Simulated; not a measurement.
# IrTe2In8, PBE: a self-consistent calculation at fixed positions

Program: an electronic-structure code (development build), plane waves with its own PAW datasets. The cell is a known structure type with other elements put in, then strained and with its atoms displaced. It was generated, and needn't be a real material.

## Input

Lengths are in Å, energies in eV and positions fractional. Keys for the starting density, mixing and convergence are left out.

```yaml
crystal:
  lattice:
    - [4.778856, 0.24885, 0.049424]
    - [0.24885, 4.722911, 0.058934]
    - [0.129305, 0.154185, 12.706516]
  atoms:
    - { symbol: Ir, position: [0.960575, 0.018377, 0.527327] }
    - { symbol: Te, position: [0.052234, 0.976163, 0.787047] }
    - { symbol: Te, position: [0.004095, 0.002182, 0.205454] }
    - { symbol: In, position: [0.544386, 0.03015, 0.021743] }
    - { symbol: In, position: [0.0146, 0.519796, 0.982933] }
    - { symbol: In, position: [0.029673, 0.475649, 0.62104] }
    - { symbol: In, position: [0.402777, 0.955667, 0.65037] }
    - { symbol: In, position: [0.042854, 0.422082, 0.387348] }
    - { symbol: In, position: [0.606827, 0.063989, 0.423347] }
    - { symbol: In, position: [0.535535, 0.530457, 0.801795] }
    - { symbol: In, position: [0.523932, 0.533847, 0.208387] }
kpoints:
  mp_grid: { grid: [4, 4, 2], shift: [0.0, 0.5, 0.0] }
magnetization:
  spin_polarized: false
scf:
  occupations: { method: fermi_dirac }
  lower_state_search: "off"
hamiltonian:
  pseudopotentials: { kind: paw }
  xc: pbe
basis:
  ecutwfc: 420
```

## Result

- Free energy: -70673.0513 eV per cell, -6424.8228 eV per atom (its zero depends on the PAW datasets)
- Energy extrapolated to zero smearing: -70672.9780 eV per cell
- Valence electrons: 153
- k-points at the start of the run: 16
- Spin: not polarised

Electrons near each atom are the smooth valence density's integral over a sphere (radii in Å: Ir 1.40, Te 1.40, In 1.40). The spheres may overlap, only waves up to 11 Å⁻¹ are summed, and the values aren't ionic charges.

| Atom | Electrons |
|---|---|
| Ir 1 | 16.40 |
| Te 2 | 14.27 |
| Te 3 | 14.04 |
| In 4 | 11.32 |
| In 5 | 11.33 |
| In 6 | 11.60 |
| In 7 | 11.80 |
| In 8 | 11.49 |
| In 9 | 11.93 |
| In 10 | 11.44 |
| In 11 | 11.34 |

Long-wave Fourier components of the smooth valence density, as its integral over the cell times exp(-iG·r), in electrons:

| h k l | d, Å | Re | Im |
|---|---|---|---|
| 0 0 1 | 12.702 | -13.4 | 7.22 |
| 0 0 2 | 6.351 | -1.75 | -7.22 |
| 1 0 0 | 4.758 | 21.8 | 0.51 |
| 0 1 0 | 4.703 | 18.7 | -3.95 |
| 1 0 1 | 4.484 | -4.83 | 1.66 |
| 0 1 1 | 4.444 | -20.2 | 11.2 |
| 1 0 -1 | 4.429 | -24.2 | -2.01 |
| 0 1 -1 | 4.377 | -4.70 | 6.34 |
| 0 0 3 | 4.234 | -5.45 | -1.64 |
| 1 0 2 | 3.843 | 1.37 | 8.75 |
| 0 1 2 | 3.822 | 12.8 | -20.5 |
| 1 0 -2 | 3.775 | 13.2 | 10.3 |
| 0 1 -2 | 3.738 | 0.79 | 0.87 |
| 1 1 0 | 3.534 | 6.11 | -2.33 |

This state isn't known to be the ground state.
